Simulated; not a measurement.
# SnRb2I6, PBE: a self-consistent calculation at fixed positions

Program: an electronic-structure code (development build), plane waves with its own PAW datasets. The cell is strained, with displaced atoms. It was generated, and needn't be a real material.

## Input

Lengths are in Å, energies in eV and positions fractional. Keys for the starting density, mixing and convergence are left out.

```yaml
crystal:
  lattice:
    - [0.059976, 5.686048, 5.629615]
    - [5.621245, 0.057267, 5.632324]
    - [5.649508, 5.71702, 0.029004]
  atoms:
    - { symbol: Sn, position: [0.986436, 0.008547, 0.9652] }
    - { symbol: Rb, position: [0.209539, 0.247654, 0.290604] }
    - { symbol: Rb, position: [0.78369, 0.772282, 0.771198] }
    - { symbol: I, position: [0.743225, 0.225637, 0.221431] }
    - { symbol: I, position: [0.247216, 0.754249, 0.245172] }
    - { symbol: I, position: [0.256711, 0.725521, 0.757653] }
    - { symbol: I, position: [0.731008, 0.244005, 0.78757] }
    - { symbol: I, position: [0.228627, 0.238748, 0.729141] }
    - { symbol: I, position: [0.764058, 0.742193, 0.21774] }
kpoints:
  mp_grid: { grid: [3, 3, 3], shift: [0.5, 0.0, 0.0] }
magnetization:
  spin_polarized: false
scf:
  occupations: { method: fermi_dirac }
  lower_state_search: "off"
hamiltonian:
  pseudopotentials: { kind: paw }
  xc: pbe
basis:
  ecutwfc: 420
```

## Result

- Free energy: -57642.2605 eV per cell, -6404.6956 eV per atom (its zero depends on the PAW datasets)
- Energy extrapolated to zero smearing: -57642.2571 eV per cell
- Valence electrons: 134
- k-points at the start of the run: 14
- Spin: not polarised

Electrons near each atom are the smooth valence density's integral over a sphere (radii in Å: Sn 1.40, Rb 1.40, I 1.40). The spheres may overlap, only waves up to 11 Å⁻¹ are summed, and the values aren't ionic charges.

| Atom | Electrons |
|---|---|
| Sn 1 | 12.46 |
| Rb 2 | 7.44 |
| Rb 3 | 7.46 |
| I 4 | 15.19 |
| I 5 | 15.11 |
| I 6 | 15.14 |
| I 7 | 15.26 |
| I 8 | 15.18 |
| I 9 | 15.17 |

Long-wave Fourier components of the smooth valence density, as the integral over the cell of the density times exp(-iG·r), in electrons:

| h k l | d, Å | Re | Im |
|---|---|---|---|
| 1 1 1 | 6.559 | 16.8 | 5.35 |
| 0 0 1 | 6.514 | 19.4 | 2.62 |
| 0 1 0 | 6.471 | 14.5 | -0.54 |
| 1 0 0 | 6.466 | 15.9 | 1.01 |
| 1 0 1 | 5.672 | 25.6 | 14.1 |
| 1 1 0 | 5.616 | 27.0 | 5.06 |
| 0 1 1 | 5.605 | 26.7 | 2.87 |
| 1 1 2 | 4.018 | -5.96 | 6.40 |
| 2 1 1 | 4.000 | -5.77 | -1.12 |
| 0 1 -1 | 3.982 | -4.22 | 0.94 |
| 1 2 1 | 3.978 | -2.00 | -18.2 |
| 1 0 -1 | 3.956 | -4.95 | 10.2 |
| 1 -1 0 | 3.956 | -4.18 | 3.60 |
| 2 1 2 | 3.435 | 18.2 | 6.90 |

This state isn't known to be the ground state.
